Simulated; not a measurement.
# Hg4Br4S4Cu4, PBE: a self-consistent calculation at fixed positions

Program: an electronic-structure code (development build), plane waves with its own PAW datasets. The cell is a slab in vacuum. It was generated, and needn't be a real material.

## Input

Lengths are in Å, energies in eV and positions fractional. Keys for the starting density, mixing and convergence are left out.

```yaml
crystal:
  lattice:
    - [4.200006, 0.0, 0.0]
    - [-0.164179, 10.081822, 0.0]
    - [0.0, 0.0, 26.17915513]
  atoms:
    - { symbol: Hg, position: [0.452485, 0.240581, 0.44163577] }
    - { symbol: Hg, position: [0.457852, 0.765017, 0.6333192] }
    - { symbol: Br, position: [0.950381, 0.235697, 0.35398477] }
    - { symbol: Br, position: [0.952649, 0.755581, 0.37852909] }
    - { symbol: Hg, position: [0.492062, 0.503834, 0.53939049] }
    - { symbol: Hg, position: [0.507293, 0.003114, 0.53491231] }
    - { symbol: S, position: [0.491135, 0.504099, 0.44770546] }
    - { symbol: S, position: [0.412743, 0.517443, 0.62979997] }
    - { symbol: S, position: [0.489049, 0.993583, 0.62181171] }
    - { symbol: S, position: [0.497337, 0.012479, 0.45708963] }
    - { symbol: Br, position: [0.002399, 0.257312, 0.55257059] }
    - { symbol: Br, position: [0.961711, 0.744014, 0.52063262] }
    - { symbol: Cu, position: [0.965364, 0.552062, 0.42345222] }
    - { symbol: Cu, position: [0.965896, 0.405469, 0.63905004] }
    - { symbol: Cu, position: [0.988993, 0.06329, 0.64601523] }
    - { symbol: Cu, position: [0.991497, 0.898853, 0.43997232] }
kpoints:
  mp_grid: { grid: [4, 2, 1], shift: [0.0, 0.0, 0.0] }
magnetization:
  spin_polarized: false
scf:
  occupations: { method: fermi_dirac }
hamiltonian:
  pseudopotentials: { kind: paw }
  xc: pbe
basis:
  ecutwfc: 420
```

## Result

- Free energy: -96495.4830 eV per cell, -6030.9677 eV per atom (its zero depends on the PAW datasets)
- Energy extrapolated to zero smearing: -96495.4131 eV per cell
- Valence electrons: 208
- k-points at the start of the run: 6
- Spin: not polarised

Electrons near each atom are the smooth valence density's integral over a sphere (radii in Å: Hg 1.40, Br 1.40, S 1.32, Cu 1.40). The spheres may overlap, only waves up to 11 Å⁻¹ are summed, and the values aren't ionic charges.

| Atom | Electrons |
|---|---|
| Hg 1 | 18.51 |
| Hg 2 | 18.60 |
| Br 3 | 5.94 |
| Br 4 | 6.23 |
| Hg 5 | 18.60 |
| Hg 6 | 19.00 |
| S 7 | 5.42 |
| S 8 | 5.39 |
| S 9 | 5.58 |
| S 10 | 5.85 |
| Br 11 | 6.02 |
| Br 12 | 6.06 |
| Cu 13 | 18.60 |
| Cu 14 | 18.30 |
| Cu 15 | 18.30 |
| Cu 16 | 18.61 |

Long-wave Fourier components of the smooth valence density, as its integral over the cell times exp(-iG·r), in electrons:

| h k l | d, Å | Re | Im |
|---|---|---|---|
| 0 0 1 | 26.179 | -171 | 28.2 |
| 0 0 2 | 13.090 | 82.8 | -29.7 |
| 0 1 0 | 10.082 | 2.23 | -0.08 |
| 0 1 1 | 9.408 | -2.04 | 3.28 |
| 0 1 -1 | 9.408 | -0.85 | -4.91 |
| 0 0 3 | 8.726 | 2.49 | -0.44 |
| 0 1 2 | 7.987 | 0.79 | -2.97 |
| 0 1 -2 | 7.987 | 0.14 | 7.01 |
| 0 1 3 | 6.598 | -1.28 | 1.07 |
| 0 1 -3 | 6.598 | -2.42 | -2.91 |
| 0 0 4 | 6.545 | -42.2 | 40.6 |
| 0 1 4 | 5.489 | 5.43 | -0.04 |
| 0 1 -4 | 5.489 | 7.29 | -5.67 |
| 0 0 5 | 5.236 | 32.1 | -59.6 |

This state isn't known to be the ground state.
